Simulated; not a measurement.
# SrNbO3, a composed functional: a self-consistent calculation at fixed positions

Program: an electronic-structure code (development build), plane waves with its own PAW datasets. The cell is a known structure type with other elements put in, at an estimated volume. It was generated, and needn't be a real material.

## Input

Lengths are in Å, energies in eV and positions fractional. Keys for the starting density, mixing and convergence are left out.

```yaml
crystal:
  lattice:
    - [3.995708, 0.0, 0.0]
    - [0.0, 3.995708, 0.0]
    - [0.0, 0.0, 3.995708]
  atoms:
    - { symbol: Sr, position: [0.5, 0.5, 0.5], spin: 0.0 }
    - { symbol: Nb, position: [0.0, 0.0, 0.0], spin: 1.0 }
    - { symbol: O, position: [0.0, 0.0, 0.5], spin: 0.0 }
    - { symbol: O, position: [0.5, 0.0, 0.0], spin: 0.0 }
    - { symbol: O, position: [0.0, 0.5, 0.0], spin: 0.0 }
kpoints:
  mp_grid: { grid: [3, 3, 3], shift: [0, 0, 0] }
magnetization:
  spin_polarized: true
scf:
  occupations: { method: fermi_dirac }
hamiltonian:
  pseudopotentials: { kind: paw }
  xc:
    exchange: pbe
    correlation: pbe
    exx: { coeff: 0.213, omega: 0.333 }
basis:
  ecutwfc: 420
```

## Result

The hybrid ran on the mesh above. Its free energy and density were then corrected to a 5×5×5 mesh, by adding the change that a PBE run showed between the two meshes.

- Free energy: -9808.7378 eV per cell, -1961.7476 eV per atom (its zero depends on the PAW datasets)
- Valence electrons: 41
- k-points at the start of the run: 4
- Spin: collinear
- Total spin moment of the cell: about 0.3 μB

Electrons near each atom are the smooth valence density's integral over a sphere (radii in Å: Sr 1.40, Nb 1.40, O 0.95). The spheres may overlap, only waves up to 11 Å⁻¹ are summed, and the values aren't ionic charges. The spin moments are the program's own, from other spheres that don't overlap.

| Atom | Electrons | Spin moment, μB |
|---|---|---|
| Sr 1 | 8.01 | 0.00 |
| Nb 2 | 12.16 | 0.14 |
| O 3 | 5.81 | 0.01 |
| O 4 | 5.81 | 0.01 |
| O 5 | 5.81 | 0.01 |

Long-wave Fourier components of the smooth valence density, as its integral over the cell times exp(-iG·r), in electrons:

| h k l | d, Å | Re | Im |
|---|---|---|---|
| 0 0 1 | 3.996 | 7.69 | 0.00 |
| 0 1 0 | 3.996 | 7.69 | 0.00 |
| 1 0 0 | 3.996 | 7.69 | 0.00 |
| 0 1 1 | 2.825 | 6.18 | 0.00 |
| 0 1 -1 | 2.825 | 6.18 | 0.00 |
| 1 0 1 | 2.825 | 6.18 | 0.00 |
| 1 0 -1 | 2.825 | 6.18 | 0.00 |
| 1 1 0 | 2.825 | 6.18 | 0.00 |
| 1 -1 0 | 2.825 | 6.18 | 0.00 |
| 1 1 1 | 2.307 | -9.30 | 0.00 |
| 1 1 -1 | 2.307 | -9.30 | 0.00 |
| 1 -1 1 | 2.307 | -9.30 | 0.00 |
| 1 -1 -1 | 2.307 | -9.30 | 0.00 |
| 0 0 2 | 1.998 | 15.1 | 0.00 |

This state isn't known to be the ground state.
